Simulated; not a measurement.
# Ag2K6S4, PBE: a self-consistent calculation at fixed positions

Program: an electronic-structure code (development build), plane waves with its own PAW datasets. The cell is a known structure type with other elements put in, then strained and with its atoms displaced. It was generated, and needn't be a real material.

## Input

Lengths are in Å, energies in eV and positions fractional. Keys for the starting density, mixing and convergence are left out.

```yaml
crystal:
  lattice:
    - [0.115967, -0.166769, 7.684901]
    - [7.084145, -0.022978, 0.10729]
    - [3.461434, 6.927651, -3.940932]
  atoms:
    - { symbol: Ag, position: [0.984209, 0.013383, 0.991408] }
    - { symbol: Ag, position: [0.474407, 0.995178, 0.989463] }
    - { symbol: K, position: [0.252437, 0.497162, 0.998826] }
    - { symbol: K, position: [0.756804, 0.500946, 0.011038] }
    - { symbol: S, position: [0.10923, 0.145262, 0.260064] }
    - { symbol: S, position: [0.894942, 0.881475, 0.739524] }
    - { symbol: S, position: [0.369654, 0.399629, 0.741015] }
    - { symbol: S, position: [0.619633, 0.599747, 0.254677] }
    - { symbol: K, position: [0.469001, 0.772683, 0.455765] }
    - { symbol: K, position: [0.035498, 0.237782, 0.55737] }
    - { symbol: K, position: [0.513254, 0.23721, 0.526528] }
    - { symbol: K, position: [0.980966, 0.773314, 0.45975] }
kpoints:
  mp_grid: { grid: [3, 3, 3], shift: [0.5, 0.5, 0.0] }
magnetization:
  spin_polarized: false
scf:
  occupations: { method: fermi_dirac }
  lower_state_search: "off"
hamiltonian:
  pseudopotentials: { kind: paw }
  xc: pbe
basis:
  ecutwfc: 420
```

## Result

- Free energy: -28025.9544 eV per cell, -2335.4962 eV per atom (its zero depends on the PAW datasets)
- Energy extrapolated to zero smearing: -28025.9544 eV per cell
- Valence electrons: 116
- k-points at the start of the run: 14
- Spin: not polarised

Electrons near each atom are the smooth valence density's integral over a sphere (radii in Å: Ag 1.40, K 1.40, S 1.32). The spheres may overlap, only waves up to 11 Å⁻¹ are summed, and the values aren't ionic charges.

| Atom | Electrons |
|---|---|
| Ag 1 | 17.93 |
| Ag 2 | 17.90 |
| K 3 | 7.88 |
| K 4 | 7.88 |
| S 5 | 5.28 |
| S 6 | 5.28 |
| S 7 | 5.28 |
| S 8 | 5.27 |
| K 9 | 7.86 |
| K 10 | 7.90 |
| K 11 | 7.87 |
| K 12 | 7.87 |

Long-wave Fourier components of the smooth valence density, as its integral over the cell times exp(-iG·r), in electrons:

| h k l | d, Å | Re | Im |
|---|---|---|---|
| 0 0 1 | 6.851 | 19.3 | 1.56 |
| 1 0 -1 | 6.826 | -1.39 | -1.12 |
| 1 0 0 | 6.576 | 1.10 | -3.06 |
| 0 1 0 | 6.305 | 21.0 | -1.77 |
| 0 1 1 | 6.277 | 22.0 | 2.09 |
| 1 1 0 | 5.285 | 1.70 | -2.80 |
| 1 -1 -1 | 5.129 | 0.13 | 0.95 |
| 1 1 -1 | 4.255 | 16.4 | -3.11 |
| 1 -1 -2 | 4.156 | -17.1 | 0.17 |
| 1 1 1 | 4.117 | -15.4 | -3.25 |
| 1 -1 0 | 4.057 | 16.3 | 1.28 |
| 1 0 -2 | 4.003 | -2.09 | 0.87 |
| 1 0 1 | 3.852 | 1.88 | 1.63 |
| 0 1 -1 | 3.848 | 8.95 | -3.11 |

This state isn't known to be the ground state.
